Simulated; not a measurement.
# H2Te6, PBE with spin-orbit coupling: a self-consistent calculation at fixed positions

Program: an electronic-structure code (development build), plane waves with its own PAW datasets. The cell is a known structure type with other elements put in, at an estimated volume, with no exact symmetry. It was generated, and needn't be a real material.

## Input

Lengths are in Å, energies in eV and positions fractional. Keys for the starting density, mixing and convergence are left out.

```yaml
crystal:
  lattice:
    - [3.2673487, 5.66296609, 0.00269913]
    - [-3.27931688, 5.66987578, -0.00866167]
    - [0.01040462, -0.00315316, 6.0015649]
  atoms:
    - { symbol: H, position: [0.97083, 0.013205, 0.979976] }
    - { symbol: H, position: [0.025318, 0.001148, 0.520833] }
    - { symbol: Te, position: [0.310178, 0.682001, 0.249559] }
    - { symbol: Te, position: [0.34496, 0.993043, 0.765719] }
    - { symbol: Te, position: [0.003973, 0.31835, 0.243474] }
    - { symbol: Te, position: [0.679137, 0.305732, 0.743107] }
    - { symbol: Te, position: [0.692069, 0.982865, 0.256112] }
    - { symbol: Te, position: [0.999733, 0.677324, 0.737433] }
kpoints:
  mp_grid: { grid: [3, 3, 3], shift: [0.0, 0.5, 0.5] }
magnetization:
  noncollinear: true
  spin_orbit: true
scf:
  occupations: { method: fermi_dirac, width: 0.1126 }
hamiltonian:
  pseudopotentials: { kind: paw_fr }
  xc: pbe
basis:
  ecutwfc: 420
```

## Result

- Free energy: -41921.5946 eV per cell, -5240.1993 eV per atom (its zero depends on the PAW datasets)
- Energy extrapolated to zero smearing: -41921.4164 eV per cell
- Valence electrons: 98
- k-points at the start of the run: 14
- Spin: spinor wavefunctions, with every site's spin moment under 0.01 μB

Electrons near each atom are the smooth valence density's integral over a sphere (radii in Å: H 0.66, Te 1.40). The spheres may overlap, only waves up to 11 Å⁻¹ are summed, and the values aren't ionic charges.

| Atom | Electrons |
|---|---|
| H 1 | 0.48 |
| H 2 | 0.48 |
| Te 3 | 13.80 |
| Te 4 | 13.81 |
| Te 5 | 13.80 |
| Te 6 | 13.81 |
| Te 7 | 13.81 |
| Te 8 | 13.81 |

Long-wave Fourier components of the smooth valence density, as its integral over the cell times exp(-iG·r), in electrons:

| h k l | d, Å | Re | Im |
|---|---|---|---|
| 0 0 1 | 6.002 | -0.25 | 0.12 |
| 0 1 0 | 5.674 | 6.78 | 1.40 |
| 1 1 0 | 5.666 | 3.45 | 2.37 |
| 1 0 0 | 5.664 | 5.45 | 0.78 |
| 0 1 -1 | 4.130 | -0.21 | -1.59 |
| 1 0 1 | 4.124 | -1.90 | -4.54 |
| 1 1 -1 | 4.122 | 0.49 | -1.79 |
| 1 1 1 | 4.118 | -1.83 | -3.17 |
| 0 1 1 | 4.116 | 2.34 | -0.03 |
| 1 0 -1 | 4.114 | 0.44 | 1.31 |
| 1 2 0 | 3.275 | -28.5 | -1.44 |
| 1 -1 0 | 3.273 | -29.4 | 2.01 |
| 2 1 0 | 3.269 | -26.9 | 0.89 |
| 0 0 2 | 3.001 | -54.3 | -0.54 |

This state isn't known to be the ground state.
